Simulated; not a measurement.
# Tl2Fe2Cl4, r2SCAN: a self-consistent calculation at fixed positions

Program: an electronic-structure code (development build), plane waves with its own PAW datasets. The cell is a known structure type with other elements put in, at an estimated volume. It was generated, and needn't be a real material.

## Input

Lengths are in Å, energies in eV and positions fractional. Keys for the starting density, mixing and convergence are left out.

```yaml
crystal:
  lattice:
    - [0.0, 5.51578559, 0.0]
    - [6.05492351, -2.75789279, 0.0]
    - [2.84425878, 2.75789279, -6.32431564]
  atoms:
    - { symbol: Tl, position: [0.034, 0.709, 0.641] }
    - { symbol: Tl, position: [0.966, 0.291, 0.359] }
    - { symbol: Fe, position: [0.254, 0.0, 0.0] }
    - { symbol: Fe, position: [0.746, 0.0, 0.0] }
    - { symbol: Cl, position: [0.259, 0.219, 0.701] }
    - { symbol: Cl, position: [0.741, 0.781, 0.299] }
    - { symbol: Cl, position: [0.416, 0.74, 0.908] }
    - { symbol: Cl, position: [0.584, 0.26, 0.092] }
kpoints:
  mp_grid: { grid: [4, 3, 3], shift: [0.0, 0.5, 0.5] }
magnetization:
  spin_polarized: false
scf:
  occupations: { method: fermi_dirac }
  lower_state_search: "off"
hamiltonian:
  pseudopotentials: { kind: paw }
  xc: r2scan
basis:
  ecutwfc: 500
```

## Result

- Free energy: -36224.4989 eV per cell, -4528.0624 eV per atom (its zero depends on the PAW datasets)
- Energy extrapolated to zero smearing: -36224.3610 eV per cell
- Valence electrons: 86
- k-points at the start of the run: 19
- Spin: not polarised

Electrons near each atom are the smooth valence density's integral over a sphere (radii in Å: Tl 1.40, Fe 1.40, Cl 1.28). The spheres may overlap, only waves up to 11 Å⁻¹ are summed, and the values aren't ionic charges.

| Atom | Electrons |
|---|---|
| Tl 1 | 11.10 |
| Tl 2 | 11.10 |
| Fe 3 | 15.47 |
| Fe 4 | 15.47 |
| Cl 5 | 6.23 |
| Cl 6 | 6.23 |
| Cl 7 | 6.26 |
| Cl 8 | 6.26 |

Long-wave Fourier components of the smooth valence density, as its integral over the cell times exp(-iG·r), in electrons:

| h k l | d, Å | Re | Im |
|---|---|---|---|
| 0 0 1 | 6.324 | 21.9 | 0.00 |
| 0 1 0 | 5.522 | 24.7 | 0.00 |
| 0 1 1 | 5.399 | 19.5 | 0.00 |
| 1 -1 0 | 4.912 | -3.97 | 0.00 |
| 1 0 1 | 4.912 | -3.97 | 0.00 |
| 1 0 0 | 4.336 | 8.04 | 0.00 |
| 1 -1 1 | 4.336 | 8.04 | 0.00 |
| 1 0 2 | 3.542 | -10.7 | 0.00 |
| 1 -1 -1 | 3.542 | -10.7 | 0.00 |
| 0 1 -1 | 3.507 | 34.9 | 0.00 |
| 0 1 2 | 3.413 | 26.3 | 0.00 |
| 1 1 1 | 3.240 | -1.30 | 0.00 |
| 1 -2 0 | 3.240 | -1.30 | 0.00 |
| 0 0 2 | 3.162 | 17.5 | 0.00 |

This state isn't known to be the ground state.
